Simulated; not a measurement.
# SiMg2Ge2Ag2Sr, a composed functional: a self-consistent calculation at fixed positions

Program: an electronic-structure code (development build), plane waves with its own PAW datasets. The cell is a stack of two films. It was generated, and needn't be a real material.

## Input

Lengths are in Å, energies in eV and positions fractional. Keys for the starting density, mixing and convergence are left out.

```yaml
crystal:
  lattice:
    - [4.230156, 0.014285, 0.012394]
    - [2.130661, 4.918747, 0.033611]
    - [0.025013, 0.050717, 8.686248]
  atoms:
    - { symbol: Si, position: [0.025618, 0.189316, 0.263927] }
    - { symbol: Mg, position: [0.0976, 0.157914, 0.023523] }
    - { symbol: Mg, position: [0.781955, 0.807596, 0.201929] }
    - { symbol: Ge, position: [0.772536, 0.384436, 0.669347] }
    - { symbol: Ge, position: [0.971507, 0.926359, 0.822736] }
    - { symbol: Ag, position: [0.614518, 0.723066, 0.856705] }
    - { symbol: Ag, position: [0.162617, 0.555289, 0.584519] }
    - { symbol: Sr, position: [0.441782, 0.991564, 0.453409] }
kpoints:
  mp_grid: { grid: [5, 4, 2], shift: [0.0, 0.0, 0.0] }
magnetization:
  spin_polarized: false
scf:
  occupations: { method: cold, width: 0.0161 }
  lower_state_search: "off"
hamiltonian:
  pseudopotentials: { kind: paw }
  xc:
    exchange: { pbe: { weight: 1.0, kappa: 1.146, mu: 0.1561 } }
    correlation: lyp
basis:
  ecutwfc: 420
```

## Result

- Free energy: -31572.5200 eV per cell, -3946.5650 eV per atom (its zero depends on the PAW datasets)
- Energy extrapolated to zero smearing: -31572.5202 eV per cell
- Valence electrons: 100
- k-points at the start of the run: 22
- Spin: not polarised

Electrons near each atom are the smooth valence density's integral over a sphere (radii in Å: Si 1.40, Mg 1.40, Ge 1.40, Ag 1.40, Sr 1.40). The spheres may overlap, only waves up to 11 Å⁻¹ are summed, and the values aren't ionic charges.

| Atom | Electrons |
|---|---|
| Si 1 | 3.58 |
| Mg 2 | 9.34 |
| Mg 3 | 8.89 |
| Ge 4 | 13.28 |
| Ge 5 | 13.34 |
| Ag 6 | 18.47 |
| Ag 7 | 18.32 |
| Sr 8 | 8.38 |

Long-wave Fourier components of the smooth valence density, as its integral over the cell times exp(-iG·r), in electrons:

| h k l | d, Å | Re | Im |
|---|---|---|---|
| 0 0 1 | 8.686 | -1.63 | 30.2 |
| 0 1 0 | 4.911 | -0.30 | 17.4 |
| 0 0 2 | 4.343 | -4.81 | -2.12 |
| 0 1 1 | 4.296 | 10.3 | -7.54 |
| 0 1 -1 | 4.255 | 26.7 | 20.0 |
| 1 1 0 | 3.894 | -7.65 | -8.81 |
| 1 0 0 | 3.876 | 13.4 | 10.6 |
| 1 1 1 | 3.567 | 6.39 | -3.54 |
| 1 0 1 | 3.541 | -4.11 | 15.2 |
| 1 1 -1 | 3.541 | -3.33 | -29.0 |
| 1 0 -1 | 3.538 | 8.84 | 8.12 |
| 0 1 2 | 3.272 | -17.8 | 12.8 |
| 0 1 -2 | 3.235 | 14.1 | -32.5 |
| 1 1 2 | 2.914 | 4.63 | -2.58 |

This state isn't known to be the ground state.
